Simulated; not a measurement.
# Ag2TbIn, PBE: a self-consistent calculation at fixed positions

Program: an electronic-structure code (development build), plane waves with its own PAW datasets. The cell is a known structure type with other elements put in, at an estimated volume. It was generated, and needn't be a real material.

## Input

Lengths are in Å, energies in eV and positions fractional. Keys for the starting density, mixing and convergence are left out.

```yaml
crystal:
  lattice:
    - [0.0, 3.478349, 3.478349]
    - [3.478349, 0.0, 3.478349]
    - [3.478349, 3.478349, 0.0]
  atoms:
    - { symbol: Ag, position: [0.25, 0.25, 0.25] }
    - { symbol: Ag, position: [0.75, 0.75, 0.75] }
    - { symbol: Tb, position: [0.5, 0.5, 0.5] }
    - { symbol: In, position: [0.0, 0.0, 0.0] }
kpoints:
  mp_grid: { grid: [5, 5, 5], shift: [0.0, 0.0, 0.0] }
magnetization:
  spin_polarized: false
scf:
  occupations: { method: fermi_dirac }
  lower_state_search: "off"
hamiltonian:
  pseudopotentials: { kind: paw }
  xc: pbe
basis:
  ecutwfc: 420
```

## Result

- Free energy: -30718.9448 eV per cell, -7679.7362 eV per atom (its zero depends on the PAW datasets)
- Energy extrapolated to zero smearing: -30718.5017 eV per cell
- Valence electrons: 70
- k-points at the start of the run: 10
- Spin: not polarised

Electrons near each atom are the smooth valence density's integral over a sphere (radii in Å: Ag 1.40, Tb 1.40, In 1.40). The spheres may overlap, only waves up to 11 Å⁻¹ are summed, and the values aren't ionic charges.

| Atom | Electrons |
|---|---|
| Ag 1 | 18.12 |
| Ag 2 | 18.12 |
| Tb 3 | 16.92 |
| In 4 | 11.48 |

Long-wave Fourier components of the smooth valence density, as its integral over the cell times exp(-iG·r), in electrons:

| h k l | d, Å | Re | Im |
|---|---|---|---|
| 0 0 1 | 4.016 | -4.64 | 0.00 |
| 0 1 0 | 4.016 | -4.64 | 0.00 |
| 1 0 0 | 4.016 | -4.64 | 0.00 |
| 1 1 1 | 4.016 | -4.64 | 0.00 |
| 0 1 1 | 3.478 | -6.40 | 0.00 |
| 1 0 1 | 3.478 | -6.40 | 0.00 |
| 1 1 0 | 3.478 | -6.40 | 0.00 |
| 0 1 -1 | 2.460 | 37.2 | 0.00 |
| 1 0 -1 | 2.460 | 37.2 | 0.00 |
| 1 1 2 | 2.460 | 37.2 | 0.00 |
| 1 2 1 | 2.460 | 37.2 | 0.00 |
| 1 -1 0 | 2.460 | 37.2 | 0.00 |
| 2 1 1 | 2.460 | 37.2 | 0.00 |
| 0 1 2 | 2.098 | -3.20 | 0.00 |

This state isn't known to be the ground state.
